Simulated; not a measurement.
# S4SbCu3, r2SCAN +U: a self-consistent calculation at fixed positions

Program: an electronic-structure code (development build), plane waves with its own PAW datasets. The cell matches entry 8104122 of the Crystallography Open Database, at 0.968 times its volume per atom.

## Input

Lengths are in Å, energies in eV and positions fractional. Keys for the starting density, mixing and convergence are left out.

```yaml
crystal:
  lattice:
    - [-2.66640622, 2.66640622, 5.32346461]
    - [2.66640622, -2.66640622, 5.32346461]
    - [2.66640622, 2.66640622, -5.32346461]
  atoms:
    - { symbol: S, position: [0.61685, 0.61685, 0.49154] }
    - { symbol: S, position: [0.38315, 0.87469, 0.0] }
    - { symbol: S, position: [0.12531, 0.12531, 0.50846] }
    - { symbol: S, position: [0.87469, 0.38315, 0.0] }
    - { symbol: Sb, position: [0.0, 0.0, 0.0] }
    - { symbol: Cu, position: [0.25, 0.75, 0.5] }
    - { symbol: Cu, position: [0.75, 0.25, 0.5] }
    - { symbol: Cu, position: [0.5, 0.5, 0.0] }
kpoints:
  mp_grid: { grid: [4, 4, 5], shift: [0.0, 0.0, 0.5] }
magnetization:
  spin_polarized: true
scf:
  occupations: { method: cold, width: 0.1123 }
hamiltonian:
  pseudopotentials: { kind: paw }
  xc: r2scan
  hubbard:
    projectors: all-electron-ortho-atomic
    sites: [{ species: Cu, l: d, u_eff: 1.11 }]
basis:
  ecutwfc: 500
```

## Result

- Free energy: -30018.1499 eV per cell, -3752.2687 eV per atom (its zero depends on the PAW datasets)
- Energy extrapolated to zero smearing: -30018.1499 eV per cell
- Valence electrons: 96
- k-points at the start of the run: 27
- Spin: collinear, with every site's spin moment under 0.01 μB

Electrons near each atom are the smooth valence density's integral over a sphere (radii in Å: S 1.32, Sb 1.40, Cu 1.40). The spheres may overlap, only waves up to 11 Å⁻¹ are summed, and the values aren't ionic charges.

| Atom | Electrons |
|---|---|
| S 1 | 5.50 |
| S 2 | 5.50 |
| S 3 | 5.50 |
| S 4 | 5.50 |
| Sb 5 | 13.34 |
| Cu 6 | 18.87 |
| Cu 7 | 18.87 |
| Cu 8 | 18.79 |

Long-wave Fourier components of the smooth valence density, as its integral over the cell times exp(-iG·r), in electrons:

| h k l | d, Å | Re | Im |
|---|---|---|---|
| 1 1 -1 | 5.324 | -6.03 | 0.00 |
| 0 1 0 | 4.768 | -5.64 | 0.00 |
| 0 1 -1 | 4.768 | -5.64 | 0.00 |
| 1 0 0 | 4.768 | -5.64 | 0.00 |
| 1 0 -1 | 4.768 | -5.64 | 0.00 |
| 0 0 1 | 3.771 | -5.74 | 0.00 |
| 1 -1 0 | 3.771 | -5.74 | 0.00 |
| 0 2 -1 | 3.077 | 53.2 | 10.9 |
| 1 1 0 | 3.077 | 53.2 | -10.9 |
| 1 1 -2 | 3.077 | 53.2 | -10.9 |
| 2 0 -1 | 3.077 | 53.2 | 10.9 |
| 1 2 -2 | 2.954 | -5.75 | 0.00 |
| 1 2 -1 | 2.954 | -5.75 | 0.00 |
| 2 1 -2 | 2.954 | -5.75 | 0.00 |

This state isn't known to be the ground state.
